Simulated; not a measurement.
# Pt4Al2Na4, a composed functional: a self-consistent calculation at fixed positions

Program: an electronic-structure code (development build), plane waves with its own PAW datasets. The cell is a known structure type with other elements put in, at an estimated volume. It was generated, and needn't be a real material.

## Input

Lengths are in Å, energies in eV and positions fractional. Keys for the starting density, mixing and convergence are left out.

```yaml
crystal:
  lattice:
    - [4.735845, 2.773252, 0.0]
    - [4.735845, -2.773252, 0.0]
    - [1.538667, 0.0, -7.308456]
  atoms:
    - { symbol: Pt, position: [0.26294, 0.99504, 0.99585] }
    - { symbol: Pt, position: [0.00496, 0.73706, 0.50415] }
    - { symbol: Pt, position: [0.73706, 0.00496, 0.00415] }
    - { symbol: Pt, position: [0.99504, 0.26294, 0.49585] }
    - { symbol: Al, position: [0.1086, 0.8914, 0.75] }
    - { symbol: Al, position: [0.8914, 0.1086, 0.25] }
    - { symbol: Na, position: [0.48166, 0.21886, 0.64868] }
    - { symbol: Na, position: [0.78114, 0.51834, 0.85132] }
    - { symbol: Na, position: [0.51834, 0.78114, 0.35132] }
    - { symbol: Na, position: [0.21886, 0.48166, 0.14868] }
kpoints:
  mp_grid: { grid: [4, 4, 3], shift: [0.0, 0.0, 0.5] }
magnetization:
  spin_polarized: false
scf:
  occupations: { method: gaussian, width: 0.1063 }
  lower_state_search: "off"
hamiltonian:
  pseudopotentials: { kind: paw }
  xc: { exchange: pbe, correlation: lda }
basis:
  ecutwfc: 420
```

## Result

- Free energy: -57557.1832 eV per cell, -5755.7183 eV per atom (its zero depends on the PAW datasets)
- Energy extrapolated to zero smearing: -57557.1780 eV per cell
- Valence electrons: 114
- k-points at the start of the run: 17
- Spin: not polarised

Electrons near each atom are the smooth valence density's integral over a sphere (radii in Å: Pt 1.40, Al 1.40, Na 1.40). The spheres may overlap, only waves up to 11 Å⁻¹ are summed, and the values aren't ionic charges.

| Atom | Electrons |
|---|---|
| Pt 1 | 17.16 |
| Pt 2 | 17.16 |
| Pt 3 | 17.16 |
| Pt 4 | 17.16 |
| Al 5 | 2.57 |
| Al 6 | 2.57 |
| Na 7 | 8.41 |
| Na 8 | 8.41 |
| Na 9 | 8.41 |
| Na 10 | 8.41 |

Long-wave Fourier components of the smooth valence density, as its integral over the cell times exp(-iG·r), in electrons:

| h k l | d, Å | Re | Im |
|---|---|---|---|
| 0 1 0 | 4.759 | 17.1 | 0.00 |
| 1 0 0 | 4.759 | 17.1 | 0.00 |
| 1 1 0 | 4.634 | -9.25 | 0.00 |
| 0 1 1 | 4.196 | 27.5 | 0.00 |
| 1 0 1 | 4.196 | -27.5 | 0.00 |
| 0 1 -1 | 3.808 | 9.89 | 0.00 |
| 1 0 -1 | 3.808 | -9.89 | 0.00 |
| 0 0 2 | 3.654 | 40.8 | 0.00 |
| 1 1 2 | 3.209 | 26.4 | 0.00 |
| 0 1 2 | 3.059 | 9.70 | 0.00 |
| 1 0 2 | 3.059 | 9.70 | 0.00 |
| 1 -1 0 | 2.773 | -6.29 | 0.00 |
| 0 1 -2 | 2.761 | 33.2 | 0.00 |
| 1 0 -2 | 2.761 | 33.2 | 0.00 |

This state isn't known to be the ground state.
